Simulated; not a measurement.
# KClO3, a composed functional: a self-consistent calculation at fixed positions

Program: an electronic-structure code (development build), plane waves with its own PAW datasets. The cell is a known structure type with other elements put in, at an estimated volume, with no exact symmetry. It was generated, and needn't be a real material.

## Input

Lengths are in Å, energies in eV and positions fractional. Keys for the starting density, mixing and convergence are left out.

```yaml
crystal:
  lattice:
    - [4.39785972, 0.04532502, 0.08223407]
    - [0.35199603, 4.25010168, 0.09259456]
    - [0.39158856, 0.36676856, 4.38508221]
  atoms:
    - { symbol: K, position: [0.011983, 0.000951, 0.986884] }
    - { symbol: Cl, position: [0.4924, 0.497584, 0.513105] }
    - { symbol: O, position: [0.589132, 0.578058, 0.129148] }
    - { symbol: O, position: [0.1179, 0.59276, 0.597028] }
    - { symbol: O, position: [0.59411, 0.114176, 0.540086] }
kpoints:
  mp_grid: { grid: [3, 3, 3], shift: [0, 0, 0] }
magnetization:
  spin_polarized: false
scf:
  occupations: { method: fermi_dirac, width: 0.0604 }
hamiltonian:
  pseudopotentials: { kind: paw }
  xc: { preset: r2scan0, exx: 0.103 }
basis:
  ecutwfc: 500
```

## Result

The hybrid ran on the mesh above. Its free energy and density were then corrected to a 4×4×4 mesh, by adding the change that an r2SCAN run showed between the two meshes.

- Free energy: -4325.3700 eV per cell, -865.0740 eV per atom (its zero depends on the PAW datasets)
- Valence electrons: 34
- k-points at the start of the run: 14
- Spin: not polarised

Electrons near each atom are the smooth valence density's integral over a sphere (radii in Å: K 1.40, Cl 1.28, O 0.95). The spheres may overlap, only waves up to 11 Å⁻¹ are summed, and the values aren't ionic charges.

| Atom | Electrons |
|---|---|
| K 1 | 7.84 |
| Cl 2 | 7.11 |
| O 3 | 5.59 |
| O 4 | 5.62 |
| O 5 | 5.64 |

Long-wave Fourier components of the smooth valence density, as the integral over the cell of the density times exp(-iG·r), in electrons:

| h k l | d, Å | Re | Im |
|---|---|---|---|
| 0 0 1 | 4.369 | -3.77 | 1.42 |
| 1 0 0 | 4.358 | -3.00 | 1.50 |
| 0 1 0 | 4.225 | -3.03 | 1.82 |
| 1 0 1 | 3.250 | 10.0 | 5.50 |
| 0 1 1 | 3.206 | 6.59 | 4.14 |
| 1 1 0 | 3.166 | 8.60 | 4.59 |
| 1 0 -1 | 2.944 | 3.32 | -2.35 |
| 1 -1 0 | 2.916 | 3.47 | -0.39 |
| 0 1 -1 | 2.892 | 4.09 | 0.56 |
| 1 1 1 | 2.766 | -0.64 | -11.8 |
| 1 -1 -1 | 2.431 | 11.5 | 4.70 |
| 1 -1 1 | 2.420 | 10.5 | -5.69 |
| 1 1 -1 | 2.400 | 9.96 | -7.41 |
| 0 0 2 | 2.184 | 8.84 | -7.94 |

This state isn't known to be the ground state.
